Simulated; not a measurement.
# CrRbF6, PBE +U: a self-consistent calculation at fixed positions

Program: an electronic-structure code (development build), plane waves with its own PAW datasets. The cell is a crystal's, with a point defect. It was generated, and needn't be a real material.

## Input

Lengths are in Å, energies in eV and positions fractional. Keys for the starting density, mixing and convergence are left out.

```yaml
crystal:
  lattice:
    - [-0.046198, 4.283767, 4.35051]
    - [4.191483, 0.051681, 4.252631]
    - [4.335493, 4.329898, -0.092329]
  atoms:
    - { symbol: Cr, position: [0.989553, 0.993589, 0.984228] }
    - { symbol: Rb, position: [0.23513, 0.283312, 0.245675] }
    - { symbol: F, position: [0.802332, 0.164679, 0.235331] }
    - { symbol: F, position: [0.18757, 0.8316, 0.169213] }
    - { symbol: F, position: [0.207363, 0.833914, 0.795914] }
    - { symbol: F, position: [0.77009, 0.209606, 0.781558] }
    - { symbol: F, position: [0.196459, 0.207963, 0.809345] }
    - { symbol: F, position: [0.810065, 0.730519, 0.215416] }
kpoints:
  mp_grid: { grid: [4, 4, 4], shift: [0.5, 0.5, 0.5] }
magnetization:
  spin_polarized: true
scf:
  occupations: { method: fermi_dirac }
hamiltonian:
  pseudopotentials: { kind: paw }
  xc: pbe
  hubbard:
    projectors: all-electron-ortho-atomic
    sites: [{ species: Cr, l: d, u_eff: 5.78 }]
basis:
  ecutwfc: 420
```

## Result

- Free energy: -11490.6638 eV per cell, -1436.3330 eV per atom (its zero depends on the PAW datasets)
- Energy extrapolated to zero smearing: -11490.6633 eV per cell
- Valence electrons: 65
- k-points at the start of the run: 32
- Spin: collinear
- Total spin moment of the cell: about 1.0 μB

Electrons near each atom are the smooth valence density's integral over a sphere (radii in Å: Cr 1.40, Rb 1.40, F 0.96). The spheres may overlap, only waves up to 11 Å⁻¹ are summed, and the values aren't ionic charges. The spin moments are the program's own, from other spheres that don't overlap.

| Atom | Electrons | Spin moment, μB |
|---|---|---|
| Cr 1 | 16.92 | 0.79 |
| Rb 2 | 7.45 | 0.00 |
| F 3 | 6.67 | -0.05 |
| F 4 | 6.80 | 0.01 |
| F 5 | 6.90 | -0.02 |
| F 6 | 6.68 | -0.01 |
| F 7 | 6.69 | -0.01 |
| F 8 | 6.65 | -0.02 |

Eigenvalues of the Hubbard occupation matrices (spin up; spin down):

- Cr 1 3d: 0.33 0.35 0.41 0.43 0.97; 0.19 0.25 0.27 0.37 0.38

Long-wave Fourier components of the smooth valence density, as its integral over the cell times exp(-iG·r), in electrons:

| h k l | d, Å | Re | Im |
|---|---|---|---|
| 0 0 1 | 5.079 | 22.2 | -5.31 |
| 1 0 0 | 5.006 | 23.5 | -5.25 |
| 1 1 1 | 4.937 | 21.5 | 8.51 |
| 0 1 0 | 4.857 | 22.0 | -6.28 |
| 1 1 0 | 4.345 | 18.1 | -0.39 |
| 0 1 1 | 4.283 | 20.3 | 5.11 |
| 1 0 1 | 4.280 | 19.7 | -4.68 |
| 1 0 -1 | 3.119 | 6.09 | -1.43 |
| 1 1 2 | 3.063 | 6.45 | 1.78 |
| 2 1 1 | 3.052 | 4.80 | -2.75 |
| 0 1 -1 | 3.046 | 5.72 | -0.94 |
| 1 -1 0 | 2.993 | 7.48 | -2.75 |
| 1 2 1 | 2.985 | 6.96 | -1.06 |
| 1 1 -1 | 2.649 | 5.42 | -5.78 |

This state isn't known to be the ground state.
